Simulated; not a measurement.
# Ce4Mn2H6, PBE: a self-consistent calculation at fixed positions

Program: an electronic-structure code (development build), plane waves with its own PAW datasets. The cell is a known structure type with other elements put in, at an estimated volume. It was generated, and needn't be a real material.

## Input

Lengths are in Å, energies in eV and positions fractional. Keys for the starting density, mixing and convergence are left out.

```yaml
crystal:
  lattice:
    - [3.64325939, 3.34650958, 0.0]
    - [5.46488908, 1.67325429, -6.05281468]
    - [1.82162969, 5.01976387, -6.05281468]
  atoms:
    - { symbol: Ce, position: [0.20664, 0.14668, 0.14668] }
    - { symbol: Ce, position: [0.70664, 0.64668, 0.64668] }
    - { symbol: Ce, position: [0.29336, 0.35332, 0.35332] }
    - { symbol: Ce, position: [0.79336, 0.85332, 0.85332] }
    - { symbol: Mn, position: [0.0, 0.0, 0.0] }
    - { symbol: Mn, position: [0.5, 0.5, 0.5] }
    - { symbol: H, position: [0.25, 0.25, 0.75] }
    - { symbol: H, position: [0.75, 0.75, 0.25] }
    - { symbol: H, position: [0.3276, 0.8362, 0.8362] }
    - { symbol: H, position: [0.8276, 0.3362, 0.3362] }
    - { symbol: H, position: [0.1724, 0.6638, 0.6638] }
    - { symbol: H, position: [0.6724, 0.1638, 0.1638] }
kpoints:
  mp_grid: { grid: [5, 4, 4], shift: [0.5, 0.0, 0.5] }
magnetization:
  spin_polarized: true
scf:
  occupations: { method: fermi_dirac }
hamiltonian:
  pseudopotentials: { kind: paw }
  xc: pbe
total_charge: -1
basis:
  ecutwfc: 420
```

## Result

- Free energy: -34182.0694 eV per cell, -2848.5058 eV per atom (its zero depends on the PAW datasets)
- Energy extrapolated to zero smearing: -34181.7462 eV per cell
- Valence electrons: 85
- k-points at the start of the run: 40
- Spin: collinear
- Total spin moment of the cell: about 1.8 μB

Electrons near each atom are the smooth valence density's integral over a sphere (radii in Å: Ce 1.40, Mn 1.40, H 0.66). The spheres may overlap, only waves up to 11 Å⁻¹ are summed, and the values aren't ionic charges. The spin moments are the program's own, from other spheres that don't overlap.

| Atom | Electrons | Spin moment, μB |
|---|---|---|
| Ce 1 | 9.61 | -0.44 |
| Ce 2 | 9.61 | -0.44 |
| Ce 3 | 9.61 | -0.44 |
| Ce 4 | 9.61 | -0.44 |
| Mn 5 | 14.71 | 1.75 |
| Mn 6 | 14.71 | 1.75 |
| H 7 | 0.72 | 0.00 |
| H 8 | 0.72 | 0.00 |
| H 9 | 0.68 | 0.01 |
| H 10 | 0.68 | 0.01 |
| H 11 | 0.68 | 0.01 |
| H 12 | 0.68 | 0.01 |

Long-wave Fourier components of the smooth valence density, as its integral over the cell times exp(-iG·r), in electrons:

| h k l | d, Å | Re | Im |
|---|---|---|---|
| 0 1 1 | 6.053 | 17.3 | 0.00 |
| 1 1 0 | 3.489 | 8.90 | 0.00 |
| 1 2 1 | 3.489 | 8.90 | 0.00 |
| 1 0 1 | 3.225 | 12.1 | 0.00 |
| 1 1 2 | 3.225 | 12.1 | 0.00 |
| 0 2 2 | 3.026 | 5.10 | 0.00 |
| 1 0 -1 | 2.704 | 29.8 | 0.00 |
| 1 3 2 | 2.704 | 29.8 | 0.00 |
| 1 -1 0 | 2.576 | 30.0 | 0.00 |
| 1 2 3 | 2.576 | 30.0 | 0.00 |
| 0 1 -1 | 2.465 | 31.3 | 0.00 |
| 2 2 2 | 2.465 | 31.3 | 0.00 |
| 0 2 0 | 2.283 | 12.4 | 0.00 |
| 2 1 1 | 2.283 | 12.4 | 0.00 |

This state isn't known to be the ground state. An open f shell has many self-consistent states, and a run often ends in a higher one.
